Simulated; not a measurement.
# Cs2Re2Zn2Te6, r2SCAN: a self-consistent calculation at fixed positions

Program: an electronic-structure code (development build), plane waves with its own PAW datasets. The cell is a known structure type with other elements put in, at an estimated volume. It was generated, and needn't be a real material.

## Input

Lengths are in Å, energies in eV and positions fractional. Keys for the starting density, mixing and convergence are left out.

```yaml
crystal:
  lattice:
    - [4.294544, 0.0, 0.0]
    - [2.147272, -8.204689, 0.0]
    - [0.0, 0.0, -11.366151]
  atoms:
    - { symbol: Cs, position: [0.74448, 0.51104, 0.75] }
    - { symbol: Cs, position: [0.25552, 0.48896, 0.25] }
    - { symbol: Re, position: [0.0, 0.0, 0.0] }
    - { symbol: Re, position: [0.0, 0.0, 0.5] }
    - { symbol: Zn, position: [0.46034, 0.07932, 0.75] }
    - { symbol: Zn, position: [0.53966, 0.92068, 0.25] }
    - { symbol: Te, position: [0.3776, 0.2448, 0.94405] }
    - { symbol: Te, position: [0.6224, 0.7552, 0.44405] }
    - { symbol: Te, position: [0.6224, 0.7552, 0.05595] }
    - { symbol: Te, position: [0.3776, 0.2448, 0.55595] }
    - { symbol: Te, position: [0.05887, 0.88226, 0.75] }
    - { symbol: Te, position: [0.94113, 0.11774, 0.25] }
kpoints:
  mp_grid: { grid: [4, 3, 2], shift: [0.5, 0.0, 0.5] }
magnetization:
  spin_polarized: false
scf:
  occupations: { method: fermi_dirac, width: 0.018 }
  lower_state_search: "off"
hamiltonian:
  pseudopotentials: { kind: paw }
  xc: r2scan
basis:
  ecutwfc: 500
```

## Result

- Free energy: -81753.6762 eV per cell, -6812.8064 eV per atom (its zero depends on the PAW datasets)
- Energy extrapolated to zero smearing: -81753.6502 eV per cell
- Valence electrons: 168
- k-points at the start of the run: 6
- Spin: not polarised

Electrons near each atom are the smooth valence density's integral over a sphere (radii in Å: Cs 1.40, Re 1.40, Zn 1.40, Te 1.40). The spheres may overlap, only waves up to 11 Å⁻¹ are summed, and the values aren't ionic charges.

| Atom | Electrons |
|---|---|
| Cs 1 | 6.69 |
| Cs 2 | 6.69 |
| Re 3 | 13.11 |
| Re 4 | 13.11 |
| Zn 5 | 11.26 |
| Zn 6 | 11.26 |
| Te 7 | 14.12 |
| Te 8 | 14.12 |
| Te 9 | 14.12 |
| Te 10 | 14.12 |
| Te 11 | 14.14 |
| Te 12 | 14.14 |

Long-wave Fourier components of the smooth valence density, as its integral over the cell times exp(-iG·r), in electrons:

| h k l | d, Å | Re | Im |
|---|---|---|---|
| 0 1 0 | 8.205 | 55.9 | 0.00 |
| 0 1 1 | 6.652 | 9.96 | 0.00 |
| 0 1 -1 | 6.652 | -9.96 | 0.00 |
| 0 0 2 | 5.683 | 5.42 | 0.00 |
| 0 1 2 | 4.672 | -1.28 | 0.00 |
| 0 1 -2 | 4.672 | -1.28 | 0.00 |
| 1 0 0 | 4.155 | -9.73 | 0.00 |
| 1 1 0 | 4.155 | -9.73 | 0.00 |
| 0 2 0 | 4.102 | -3.79 | 0.00 |
| 1 0 1 | 3.902 | 14.9 | 0.00 |
| 1 0 -1 | 3.902 | -14.9 | 0.00 |
| 1 1 1 | 3.902 | -14.9 | 0.00 |
| 1 1 -1 | 3.902 | 14.9 | 0.00 |
| 0 2 1 | 3.859 | -4.42 | 0.00 |

This state isn't known to be the ground state.
